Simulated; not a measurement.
# Li2Si2F4, PBE: a self-consistent calculation at fixed positions

Program: an electronic-structure code (development build), plane waves with its own PAW datasets. The cell is a known structure type with other elements put in, at an estimated volume. It was generated, and needn't be a real material.

## Input

Lengths are in Å, energies in eV and positions fractional. Keys for the starting density, mixing and convergence are left out.

```yaml
crystal:
  lattice:
    - [0.0, 4.840171, 0.0]
    - [4.840171, 0.0, 0.0]
    - [2.420085, 2.420085, -3.755311]
  atoms:
    - { symbol: Li, position: [0.5, 0.5, 0.0] }
    - { symbol: Li, position: [0.25, 0.75, 0.5] }
    - { symbol: Si, position: [0.0, 0.0, 0.0] }
    - { symbol: Si, position: [0.75, 0.25, 0.5] }
    - { symbol: F, position: [0.375, 0.2824, 0.75] }
    - { symbol: F, position: [0.7176, 0.125, 0.25] }
    - { symbol: F, position: [0.875, 0.9676, 0.75] }
    - { symbol: F, position: [0.0324, 0.625, 0.25] }
kpoints:
  mp_grid: { grid: [5, 5, 5], shift: [0.0, 0.0, 0.0] }
magnetization:
  spin_polarized: false
scf:
  occupations: { method: fermi_dirac }
  lower_state_search: "off"
hamiltonian:
  pseudopotentials: { kind: paw }
  xc: pbe
basis:
  ecutwfc: 420
```

## Result

- Free energy: -4903.8880 eV per cell, -612.9860 eV per atom (its zero depends on the PAW datasets)
- Energy extrapolated to zero smearing: -4903.8323 eV per cell
- Valence electrons: 42
- k-points at the start of the run: 18
- Spin: not polarised

Electrons near each atom are the smooth valence density's integral over a sphere (radii in Å: Li 1.40, Si 1.40, F 0.96). The spheres may overlap, only waves up to 11 Å⁻¹ are summed, and the values aren't ionic charges.

| Atom | Electrons |
|---|---|
| Li 1 | 2.74 |
| Li 2 | 2.74 |
| Si 3 | 6.02 |
| Si 4 | 6.02 |
| F 5 | 6.89 |
| F 6 | 6.89 |
| F 7 | 6.89 |
| F 8 | 6.89 |

Long-wave Fourier components of the smooth valence density, as its integral over the cell times exp(-iG·r), in electrons:

| h k l | d, Å | Re | Im |
|---|---|---|---|
| 0 1 0 | 4.069 | 4.35 | -4.35 |
| 1 0 0 | 4.069 | 4.35 | 4.35 |
| 0 1 1 | 4.069 | 4.35 | 4.35 |
| 1 0 1 | 4.069 | 4.35 | -4.35 |
| 1 1 0 | 2.530 | 4.37 | 15.9 |
| 1 -1 1 | 2.530 | 4.37 | 15.9 |
| 1 -1 -1 | 2.530 | 4.37 | -15.9 |
| 1 1 2 | 2.530 | 4.37 | -15.9 |
| 0 2 1 | 2.420 | -9.20 | 0.00 |
| 2 0 1 | 2.420 | -9.20 | 0.00 |
| 0 1 2 | 2.224 | -4.76 | 4.76 |
| 0 1 -1 | 2.224 | -4.76 | -4.76 |
| 1 0 2 | 2.224 | -4.76 | -4.76 |
| 1 0 -1 | 2.224 | -4.76 | 4.76 |

This state isn't known to be the ground state.
